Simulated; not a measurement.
# IrMn3N, PBE: a self-consistent calculation at fixed positions

Program: an electronic-structure code (development build), plane waves with its own PAW datasets. The cell is strained, with displaced atoms. It was generated, and needn't be a real material.

## Input

Lengths are in Å, energies in eV and positions fractional. Keys for the starting density, mixing and convergence are left out.

```yaml
crystal:
  lattice:
    - [3.9543, -0.001982, -0.003591]
    - [-0.001982, 3.930773, -0.005678]
    - [-0.003591, -0.005678, 3.949481]
  atoms:
    - { symbol: Ir, position: [0.989584, 0.049679, 0.985247] }
    - { symbol: Mn, position: [0.028532, 0.45853, 0.485049] }
    - { symbol: Mn, position: [0.524871, 0.911909, 0.450932] }
    - { symbol: Mn, position: [0.46898, 0.541908, 0.995023] }
    - { symbol: "N", position: [0.474357, 0.51745, 0.54497] }
kpoints:
  mp_grid: { grid: [5, 5, 5], shift: [0.0, 0.5, 0.0] }
magnetization:
  spin_polarized: false
scf:
  occupations: { method: gaussian, width: 0.26 }
  lower_state_search: "off"
hamiltonian:
  pseudopotentials: { kind: paw }
  xc: pbe
basis:
  ecutwfc: 420
```

## Result

- Free energy: -24014.4030 eV per cell, -4802.8806 eV per atom (its zero depends on the PAW datasets)
- Energy extrapolated to zero smearing: -24014.2742 eV per cell
- Valence electrons: 67
- k-points at the start of the run: 63
- Spin: not polarised

Electrons near each atom are the smooth valence density's integral over a sphere (radii in Å: Ir 1.40, Mn 1.40, N 1.02). The spheres may overlap, only waves up to 11 Å⁻¹ are summed, and the values aren't ionic charges.

| Atom | Electrons |
|---|---|
| Ir 1 | 15.85 |
| Mn 2 | 15.12 |
| Mn 3 | 15.59 |
| Mn 4 | 15.19 |
| N 5 | 5.45 |

Long-wave Fourier components of the smooth valence density, as its integral over the cell times exp(-iG·r), in electrons:

| h k l | d, Å | Re | Im |
|---|---|---|---|
| 1 0 0 | 3.954 | -3.30 | -2.44 |
| 0 0 1 | 3.950 | -2.78 | -2.15 |
| 0 1 0 | 3.931 | -5.05 | 3.00 |
| 1 0 -1 | 2.797 | 1.51 | -2.23 |
| 1 0 1 | 2.792 | 2.39 | 1.18 |
| 0 1 -1 | 2.790 | 2.15 | -0.98 |
| 1 -1 0 | 2.789 | 3.96 | 19.4 |
| 1 1 0 | 2.786 | 2.87 | -7.45 |
| 0 1 1 | 2.782 | 5.06 | -5.08 |
| 1 1 -1 | 2.280 | 29.5 | -3.37 |
| 1 -1 1 | 2.279 | 26.9 | 0.96 |
| 1 -1 -1 | 2.277 | 23.9 | -7.43 |
| 1 1 1 | 2.273 | 27.5 | 6.16 |
| 2 0 0 | 1.977 | 28.2 | -0.70 |

This state isn't known to be the ground state.
